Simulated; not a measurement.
# Rb2FeF6Na, PBE: a self-consistent calculation at fixed positions

Program: an electronic-structure code (development build), plane waves with its own PAW datasets. The cell is a known structure type with other elements put in, then strained and with its atoms displaced. It was generated, and needn't be a real material.

## Input

Lengths are in Å, energies in eV and positions fractional. Keys for the starting density, mixing and convergence are left out.

```yaml
crystal:
  lattice:
    - [-0.001072, 4.369176, 4.373092]
    - [4.36815, 0.002713, 4.369308]
    - [4.370518, 4.367759, 0.000345]
  atoms:
    - { symbol: Rb, position: [0.244309, 0.24913, 0.254645] }
    - { symbol: Rb, position: [0.752972, 0.755833, 0.75334] }
    - { symbol: Fe, position: [0.006788, 0.007765, 0.994872] }
    - { symbol: F, position: [0.781767, 0.21972, 0.224056] }
    - { symbol: F, position: [0.218749, 0.779034, 0.218649] }
    - { symbol: F, position: [0.227146, 0.777655, 0.774459] }
    - { symbol: F, position: [0.775606, 0.215835, 0.783886] }
    - { symbol: F, position: [0.226218, 0.227484, 0.778587] }
    - { symbol: F, position: [0.778472, 0.776096, 0.221727] }
    - { symbol: Na, position: [0.492822, 0.488806, 0.509193] }
kpoints:
  mp_grid: { grid: [4, 4, 4], shift: [0.0, 0.0, 0.0] }
magnetization:
  spin_polarized: false
scf:
  occupations: { method: fermi_dirac }
  lower_state_search: "off"
hamiltonian:
  pseudopotentials: { kind: paw }
  xc: pbe
basis:
  ecutwfc: 420
```

## Result

- Free energy: -17359.9518 eV per cell, -1735.9952 eV per atom (its zero depends on the PAW datasets)
- Energy extrapolated to zero smearing: -17359.8178 eV per cell
- Valence electrons: 85
- k-points at the start of the run: 36
- Spin: not polarised

Electrons near each atom are the smooth valence density's integral over a sphere (radii in Å: Rb 1.40, Fe 1.40, F 0.96, Na 1.40). The spheres may overlap, only waves up to 11 Å⁻¹ are summed, and the values aren't ionic charges.

| Atom | Electrons |
|---|---|
| Rb 1 | 7.45 |
| Rb 2 | 7.46 |
| Fe 3 | 16.24 |
| F 4 | 6.68 |
| F 5 | 6.69 |
| F 6 | 6.68 |
| F 7 | 6.68 |
| F 8 | 6.69 |
| F 9 | 6.66 |
| Na 10 | 8.24 |

Long-wave Fourier components of the smooth valence density, as its integral over the cell times exp(-iG·r), in electrons:

| h k l | d, Å | Re | Im |
|---|---|---|---|
| 1 0 0 | 5.048 | 13.0 | -0.96 |
| 1 1 1 | 5.046 | 11.8 | -1.21 |
| 0 0 1 | 5.045 | 13.0 | 0.87 |
| 0 1 0 | 5.042 | 13.2 | -1.15 |
| 1 1 0 | 4.371 | 21.9 | 0.24 |
| 0 1 1 | 4.370 | 22.1 | 0.15 |
| 1 0 1 | 4.367 | 22.3 | -0.65 |
| 1 0 -1 | 3.092 | 16.7 | 0.91 |
| 2 1 1 | 3.091 | 16.7 | -1.17 |
| 1 1 2 | 3.089 | 17.0 | -1.20 |
| 1 2 1 | 3.089 | 16.6 | 0.17 |
| 1 -1 0 | 3.088 | 17.0 | 0.43 |
| 0 1 -1 | 3.088 | 17.0 | -0.08 |
| 2 1 0 | 2.637 | 2.10 | -2.21 |

This state isn't known to be the ground state.
